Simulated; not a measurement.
# Tl2Ni2Mg4, r2SCAN: a self-consistent calculation at fixed positions

Program: an electronic-structure code (development build), plane waves with its own PAW datasets. The cell is a known structure type with other elements put in, then strained and with its atoms displaced. It was generated, and needn't be a real material.

## Input

Lengths are in Å, energies in eV and positions fractional. Keys for the starting density, mixing and convergence are left out.

```yaml
crystal:
  lattice:
    - [3.903289, 0.038363, -0.0568]
    - [1.902654, -5.100875, -0.132752]
    - [0.097414, -0.140142, -6.905244]
  atoms:
    - { symbol: Tl, position: [0.43691, 0.142657, 0.2786] }
    - { symbol: Tl, position: [0.536102, 0.788779, 0.769309] }
    - { symbol: Ni, position: [0.282729, 0.404008, 0.777067] }
    - { symbol: Ni, position: [0.730056, 0.640361, 0.263939] }
    - { symbol: Mg, position: [0.099157, 0.663827, 0.456149] }
    - { symbol: Mg, position: [0.738628, 0.310448, 0.003033] }
    - { symbol: Mg, position: [0.909847, 0.307355, 0.548807] }
    - { symbol: Mg, position: [0.146856, 0.766756, 0.017792] }
kpoints:
  mp_grid: { grid: [5, 4, 3], shift: [0.0, 0.5, 0.0] }
magnetization:
  spin_polarized: false
scf:
  occupations: { method: gaussian, width: 0.0148 }
  lower_state_search: "off"
hamiltonian:
  pseudopotentials: { kind: paw }
  xc: r2scan
basis:
  ecutwfc: 500
```

## Result

- Free energy: -42308.8383 eV per cell, -5288.6048 eV per atom (its zero depends on the PAW datasets)
- Energy extrapolated to zero smearing: -42308.8379 eV per cell
- Valence electrons: 102
- k-points at the start of the run: 30
- Spin: not polarised

Electrons near each atom are the smooth valence density's integral over a sphere (radii in Å: Tl 1.40, Ni 1.38, Mg 1.40). The spheres may overlap, only waves up to 11 Å⁻¹ are summed, and the values aren't ionic charges.

| Atom | Electrons |
|---|---|
| Tl 1 | 11.52 |
| Tl 2 | 11.56 |
| Ni 3 | 17.76 |
| Ni 4 | 17.85 |
| Mg 5 | 9.58 |
| Mg 6 | 9.28 |
| Mg 7 | 9.26 |
| Mg 8 | 9.40 |

Long-wave Fourier components of the smooth valence density, as its integral over the cell times exp(-iG·r), in electrons:

| h k l | d, Å | Re | Im |
|---|---|---|---|
| 0 0 1 | 6.899 | 1.45 | -1.01 |
| 0 1 0 | 5.116 | -24.8 | 5.17 |
| 0 1 1 | 4.193 | 12.2 | -5.10 |
| 0 1 -1 | 4.031 | -7.21 | 6.65 |
| 1 0 0 | 3.670 | -3.94 | 0.01 |
| 1 1 0 | 3.621 | -11.0 | 1.30 |
| 0 0 2 | 3.449 | -15.8 | 9.82 |
| 1 1 1 | 3.263 | 3.61 | 9.96 |
| 1 0 1 | 3.258 | 12.6 | -2.85 |
| 1 0 -1 | 3.223 | -28.1 | 0.80 |
| 1 1 -1 | 3.153 | 20.3 | -3.75 |
| 0 1 2 | 2.916 | 1.67 | -8.28 |
| 0 1 -2 | 2.807 | 10.9 | -0.46 |
| 1 -1 0 | 2.594 | -4.16 | -3.91 |

This state isn't known to be the ground state.
